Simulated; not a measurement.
# YAu, a composed functional: a self-consistent calculation at fixed positions

Program: an electronic-structure code (development build), plane waves with its own PAW datasets. The cell is a known structure type with other elements put in, at an estimated volume. It was generated, and needn't be a real material.

## Input

Lengths are in Å, energies in eV and positions fractional. Keys for the starting density, mixing and convergence are left out.

```yaml
crystal:
  lattice:
    - [3.483567, 0.0, 0.0]
    - [0.0, 3.483567, 0.0]
    - [0.0, 0.0, 3.483567]
  atoms:
    - { symbol: "Y", position: [0.5, 0.5, 0.5] }
    - { symbol: Au, position: [0.0, 0.0, 0.0] }
kpoints:
  mp_grid: { grid: [3, 3, 3], shift: [0, 0, 0] }
magnetization:
  spin_polarized: false
scf:
  occupations: { method: fermi_dirac, width: 0.076 }
hamiltonian:
  pseudopotentials: { kind: paw }
  xc:
    exchange: pbe
    correlation: pbe
    exx: { coeff: 0.167, omega: 0.161 }
basis:
  ecutwfc: 420
```

## Result

The hybrid ran on the mesh above. Its free energy and density were then corrected to a 5×5×5 mesh, by adding the change that a PBE run showed between the two meshes.

- Free energy: -17003.0231 eV per cell, -8501.5116 eV per atom (its zero depends on the PAW datasets)
- Valence electrons: 30
- k-points at the start of the run: 4
- Spin: not polarised

Electrons near each atom are the smooth valence density's integral over a sphere (radii in Å: Y 1.40, Au 1.40). The spheres may overlap, only waves up to 11 Å⁻¹ are summed, and the values aren't ionic charges.

| Atom | Electrons |
|---|---|
| Y 1 | 8.93 |
| Au 2 | 18.01 |

Long-wave Fourier components of the smooth valence density, as its integral over the cell times exp(-iG·r), in electrons:

| h k l | d, Å | Re | Im |
|---|---|---|---|
| 0 0 1 | 3.484 | 7.11 | 0.00 |
| 0 1 0 | 3.484 | 7.11 | 0.00 |
| 1 0 0 | 3.484 | 7.11 | 0.00 |
| 0 1 1 | 2.463 | 13.5 | 0.00 |
| 0 1 -1 | 2.463 | 13.5 | 0.00 |
| 1 0 1 | 2.463 | 13.5 | 0.00 |
| 1 0 -1 | 2.463 | 13.5 | 0.00 |
| 1 1 0 | 2.463 | 13.5 | 0.00 |
| 1 -1 0 | 2.463 | 13.5 | 0.00 |
| 1 1 1 | 2.011 | 4.07 | 0.00 |
| 1 1 -1 | 2.011 | 4.07 | 0.00 |
| 1 -1 1 | 2.011 | 4.07 | 0.00 |
| 1 -1 -1 | 2.011 | 4.07 | 0.00 |
| 0 0 2 | 1.742 | 7.38 | 0.00 |

This state isn't known to be the ground state.
